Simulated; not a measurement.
# Sn4Gd, PBE: a self-consistent calculation at fixed positions

Program: an electronic-structure code (development build), plane waves with its own PAW datasets. The cell is a known structure type with other elements put in, then strained and with its atoms displaced. It was generated, and needn't be a real material.

## Input

Lengths are in Å, energies in eV and positions fractional. Keys for the starting density, mixing and convergence are left out.

```yaml
crystal:
  lattice:
    - [0.035335, 4.707129, 0.053075]
    - [4.841343, 0.035335, 0.00227]
    - [2.435332, 2.300914, -6.392925]
  atoms:
    - { symbol: Sn, position: [0.419622, 0.39389, 0.226242] }
    - { symbol: Sn, position: [0.628556, 0.64225, 0.726459] }
    - { symbol: Gd, position: [0.991941, 0.989724, 0.004804] }
    - { symbol: Sn, position: [0.759644, 0.2574, 0.528011] }
    - { symbol: Sn, position: [0.246115, 0.721417, 0.491892] }
kpoints:
  mp_grid: { grid: [4, 4, 3], shift: [0.0, 0.0, 0.0] }
magnetization:
  spin_polarized: false
scf:
  occupations: { method: fermi_dirac }
  lower_state_search: "off"
hamiltonian:
  pseudopotentials: { kind: paw }
  xc: pbe
basis:
  ecutwfc: 420
```

## Result

- Free energy: -33421.5446 eV per cell, -6684.3089 eV per atom (its zero depends on the PAW datasets)
- Energy extrapolated to zero smearing: -33421.0563 eV per cell
- Valence electrons: 74
- k-points at the start of the run: 26
- Spin: not polarised

Electrons near each atom are the smooth valence density's integral over a sphere (radii in Å: Sn 1.40, Gd 1.40). The spheres may overlap, only waves up to 11 Å⁻¹ are summed, and the values aren't ionic charges.

| Atom | Electrons |
|---|---|
| Sn 1 | 12.28 |
| Sn 2 | 12.43 |
| Gd 3 | 15.74 |
| Sn 4 | 12.35 |
| Sn 5 | 12.35 |

Long-wave Fourier components of the smooth valence density, as its integral over the cell times exp(-iG·r), in electrons:

| h k l | d, Å | Re | Im |
|---|---|---|---|
| 0 0 1 | 6.419 | -8.58 | 1.02 |
| 0 1 0 | 4.531 | -3.95 | 2.44 |
| 0 1 1 | 4.529 | 3.31 | -0.02 |
| 1 0 0 | 4.450 | -2.27 | 3.21 |
| 1 0 1 | 4.387 | -2.76 | 0.60 |
| 1 1 1 | 3.400 | 11.9 | -0.83 |
| 1 -1 0 | 3.350 | 11.4 | 0.68 |
| 0 0 2 | 3.210 | 11.3 | -7.83 |
| 0 1 -1 | 3.207 | 22.8 | -2.07 |
| 0 1 2 | 3.205 | 17.4 | 2.63 |
| 1 0 -1 | 3.202 | 22.3 | -2.13 |
| 1 0 2 | 3.132 | 28.6 | 1.20 |
| 1 1 0 | 3.025 | 28.9 | 1.39 |
| 1 -1 -1 | 2.989 | 28.5 | -0.58 |

This state isn't known to be the ground state.
